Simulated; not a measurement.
# Ti2S6Cs2, a composed functional: a self-consistent calculation at fixed positions

Program: an electronic-structure code (development build), plane waves with its own PAW datasets. The cell is a known structure type with other elements put in, at an estimated volume. It was generated, and needn't be a real material.

## Input

Lengths are in Å, energies in eV and positions fractional. Keys for the starting density, mixing and convergence are left out.

```yaml
crystal:
  lattice:
    - [6.94045742, 0.0, 0.0]
    - [-3.47022871, 6.01061488, 0.0]
    - [0.0, 0.0, 5.9563011]
  atoms:
    - { symbol: Ti, position: [0.0, 0.0, 0.0] }
    - { symbol: Ti, position: [0.0, 0.0, 0.5] }
    - { symbol: S, position: [0.1655, 0.331, 0.25] }
    - { symbol: S, position: [0.8345, 0.1655, 0.75] }
    - { symbol: S, position: [0.669, 0.8345, 0.25] }
    - { symbol: S, position: [0.8345, 0.669, 0.75] }
    - { symbol: S, position: [0.1655, 0.8345, 0.25] }
    - { symbol: S, position: [0.331, 0.1655, 0.75] }
    - { symbol: Cs, position: [0.3333, 0.6667, 0.75] }
    - { symbol: Cs, position: [0.6666, 0.3333, 0.25] }
kpoints:
  mp_grid: { grid: [3, 3, 3], shift: [0.0, 0.0, 0.5] }
magnetization:
  spin_polarized: false
scf:
  occupations: { method: gaussian, width: 0.0126 }
  lower_state_search: "off"
hamiltonian:
  pseudopotentials: { kind: paw }
  xc:
    exchange: { pbe: { weight: 1.0, kappa: 0.798, mu: 0.1929 } }
    correlation: pbesol
basis:
  ecutwfc: 420
```

## Result

- Free energy: -21709.2945 eV per cell, -2170.9294 eV per atom (its zero depends on the PAW datasets)
- Energy extrapolated to zero smearing: -21709.2922 eV per cell
- Valence electrons: 78
- k-points at the start of the run: 8
- Spin: not polarised

Electrons near each atom are the smooth valence density's integral over a sphere (radii in Å: Ti 1.40, S 1.32, Cs 1.40). The spheres may overlap, only waves up to 11 Å⁻¹ are summed, and the values aren't ionic charges.

| Atom | Electrons |
|---|---|
| Ti 1 | 10.95 |
| Ti 2 | 10.95 |
| S 3 | 5.21 |
| S 4 | 5.21 |
| S 5 | 5.21 |
| S 6 | 5.21 |
| S 7 | 5.21 |
| S 8 | 5.21 |
| Cs 9 | 6.70 |
| Cs 10 | 6.70 |

Long-wave Fourier components of the smooth valence density, as its integral over the cell times exp(-iG·r), in electrons:

| h k l | d, Å | Re | Im |
|---|---|---|---|
| 0 1 0 | 6.011 | 19.1 | 0.00 |
| 1 0 0 | 6.011 | 19.1 | 0.00 |
| 1 -1 0 | 6.011 | 19.1 | 0.00 |
| 0 1 1 | 4.231 | -1.90 | 0.00 |
| 0 1 -1 | 4.231 | 1.90 | 0.00 |
| 1 0 1 | 4.231 | 1.90 | 0.00 |
| 1 0 -1 | 4.231 | -1.90 | 0.00 |
| 1 -1 1 | 4.231 | -1.90 | 0.00 |
| 1 -1 -1 | 4.231 | 1.90 | 0.00 |
| 1 1 0 | 3.470 | 17.1 | 0.00 |
| 1 -2 0 | 3.470 | 17.1 | 0.00 |
| 2 -1 0 | 3.470 | 17.1 | 0.00 |
| 0 2 0 | 3.005 | 3.59 | 0.00 |
| 2 0 0 | 3.005 | 3.59 | 0.00 |

This state isn't known to be the ground state.
